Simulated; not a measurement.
# Eu4As4Ag4, r2SCAN: a self-consistent calculation at fixed positions

Program: an electronic-structure code (development build), plane waves with its own PAW datasets. The cell matches entry 7209306 of the Crystallography Open Database, at 1.004 times its volume per atom.

## Input

Lengths are in Å, energies in eV and positions fractional. Keys for the starting density, mixing and convergence are left out.

```yaml
crystal:
  lattice:
    - [2.26062375, 3.91551447, 0.0]
    - [6.78187125, -3.91551447, 0.0]
    - [0.0, 0.0, 8.11642017]
  atoms:
    - { symbol: Eu, position: [0.0, 0.0, 0.0] }
    - { symbol: Eu, position: [0.5, 0.5, 0.0] }
    - { symbol: Eu, position: [0.0, 0.0, 0.5] }
    - { symbol: Eu, position: [0.5, 0.5, 0.5] }
    - { symbol: As, position: [0.0, 0.3333, 0.25] }
    - { symbol: As, position: [0.5, 0.8333, 0.25] }
    - { symbol: As, position: [0.49995, 0.16665, 0.75] }
    - { symbol: As, position: [0.99995, 0.66665, 0.75] }
    - { symbol: Ag, position: [0.0, 0.3333, 0.75] }
    - { symbol: Ag, position: [0.5, 0.8333, 0.75] }
    - { symbol: Ag, position: [0.49995, 0.16665, 0.25] }
    - { symbol: Ag, position: [0.99995, 0.66665, 0.25] }
kpoints:
  mp_grid: { grid: [4, 3, 3], shift: [0.0, 0.0, 0.0] }
magnetization:
  spin_polarized: true
scf:
  occupations: { method: fermi_dirac }
hamiltonian:
  pseudopotentials: { kind: paw }
  xc: r2scan
basis:
  ecutwfc: 500
```

## Result

- Free energy: -85005.9162 eV per cell, -7083.8264 eV per atom (its zero depends on the PAW datasets)
- Energy extrapolated to zero smearing: -85005.8318 eV per cell
- Valence electrons: 204
- k-points at the start of the run: 14
- Spin: collinear

Electrons near each atom are the smooth valence density's integral over a sphere (radii in Å: Eu 1.40, As 1.40, Ag 1.40). The spheres may overlap, only waves up to 11 Å⁻¹ are summed, and the values aren't ionic charges. The spin moments are the program's own, from other spheres that don't overlap.

| Atom | Electrons | Spin moment, μB |
|---|---|---|
| Eu 1 | 14.79 | 6.88 |
| Eu 2 | 14.79 | 6.88 |
| Eu 3 | 14.79 | 6.88 |
| Eu 4 | 14.79 | 6.88 |
| As 5 | 14.18 | -0.06 |
| As 6 | 14.18 | -0.06 |
| As 7 | 14.18 | -0.06 |
| As 8 | 14.18 | -0.06 |
| Ag 9 | 18.20 | -0.01 |
| Ag 10 | 18.20 | -0.01 |
| Ag 11 | 18.20 | -0.01 |
| Ag 12 | 18.20 | -0.01 |

Long-wave Fourier components of the smooth valence density, as its integral over the cell times exp(-iG·r), in electrons:

| h k l | d, Å | Re | Im |
|---|---|---|---|
| 0 0 2 | 4.058 | -59.4 | 0.00 |
| 1 1 0 | 3.916 | -5.91 | -0.02 |
| 0 2 0 | 3.916 | -5.90 | -0.02 |
| 1 -1 0 | 3.916 | -5.88 | 0.00 |
| 1 1 1 | 3.527 | 9.85 | 0.00 |
| 1 1 -1 | 3.527 | -9.85 | 0.00 |
| 0 2 1 | 3.527 | -9.85 | 0.00 |
| 0 2 -1 | 3.527 | 9.85 | 0.00 |
| 1 -1 1 | 3.527 | -9.86 | 0.00 |
| 1 -1 -1 | 3.527 | 9.86 | 0.00 |
| 1 1 2 | 2.818 | 80.3 | 0.01 |
| 1 1 -2 | 2.818 | 80.3 | 0.01 |
| 0 2 2 | 2.818 | 80.3 | 0.01 |
| 0 2 -2 | 2.818 | 80.3 | 0.01 |

This state isn't known to be the ground state.
